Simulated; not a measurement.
# Sm2Al4Si4, PBE: a self-consistent calculation at fixed positions

Program: an electronic-structure code (development build), plane waves with its own PAW datasets. The cell is strained, with displaced atoms. It was generated, and needn't be a real material.

## Input

Lengths are in Å, energies in eV and positions fractional. Keys for the starting density, mixing and convergence are left out.

```yaml
crystal:
  lattice:
    - [6.509911, 3.972831, -0.176727]
    - [-2.01031, 3.696291, 0.043678]
    - [-0.176319, -0.021104, 6.853614]
  atoms:
    - { symbol: Sm, position: [0.010834, 0.98873, 0.023338] }
    - { symbol: Sm, position: [0.519463, 0.486649, 0.998098] }
    - { symbol: Al, position: [0.146992, 0.514086, 0.653812] }
    - { symbol: Al, position: [0.654013, 0.999043, 0.633209] }
    - { symbol: Al, position: [0.328988, 0.039071, 0.372141] }
    - { symbol: Al, position: [0.814445, 0.579157, 0.334796] }
    - { symbol: Si, position: [0.152592, 0.527193, 0.246183] }
    - { symbol: Si, position: [0.644915, 0.983482, 0.256382] }
    - { symbol: Si, position: [0.339697, 0.960715, 0.740176] }
    - { symbol: Si, position: [0.859903, 0.499346, 0.741765] }
kpoints:
  mp_grid: { grid: [3, 4, 3], shift: [0.0, 0.0, 0.5] }
magnetization:
  spin_polarized: false
scf:
  occupations: { method: fermi_dirac }
  lower_state_search: "off"
hamiltonian:
  pseudopotentials: { kind: paw }
  xc: pbe
basis:
  ecutwfc: 420
```

## Result

- Free energy: -21175.1891 eV per cell, -2117.5189 eV per atom (its zero depends on the PAW datasets)
- Energy extrapolated to zero smearing: -21174.3734 eV per cell
- Valence electrons: 60
- k-points at the start of the run: 19
- Spin: not polarised

Electrons near each atom are the smooth valence density's integral over a sphere (radii in Å: Sm 1.40, Al 1.40, Si 1.40). The spheres may overlap, only waves up to 11 Å⁻¹ are summed, and the values aren't ionic charges.

| Atom | Electrons |
|---|---|
| Sm 1 | 13.77 |
| Sm 2 | 13.72 |
| Al 3 | 2.10 |
| Al 4 | 1.99 |
| Al 5 | 2.06 |
| Al 6 | 2.20 |
| Si 7 | 3.40 |
| Si 8 | 3.59 |
| Si 9 | 3.39 |
| Si 10 | 3.37 |

Long-wave Fourier components of the smooth valence density, as the integral over the cell of the density times exp(-iG·r), in electrons:

| h k l | d, Å | Re | Im |
|---|---|---|---|
| 1 0 0 | 7.610 | 0.20 | 0.59 |
| 0 0 1 | 6.847 | 21.8 | -1.93 |
| 1 0 -1 | 5.215 | -0.03 | 2.12 |
| 1 0 1 | 4.973 | 0.66 | -0.79 |
| 0 1 0 | 4.202 | 0.10 | 1.48 |
| 2 0 0 | 3.805 | 16.5 | -4.43 |
| 1 1 0 | 3.760 | 14.5 | -0.25 |
| 0 1 1 | 3.617 | -0.20 | -1.99 |
| 1 -1 0 | 3.602 | 14.3 | -3.67 |
| 0 1 -1 | 3.546 | -0.91 | 1.42 |
| 0 0 2 | 3.423 | 12.1 | -2.99 |
| 2 0 -1 | 3.396 | 23.7 | -2.75 |
| 1 1 -1 | 3.300 | 16.8 | 0.48 |
| 1 1 1 | 3.290 | 22.9 | -1.12 |

This state isn't known to be the ground state. Spin polarisation was switched off, and a magnetic state may lie much lower.
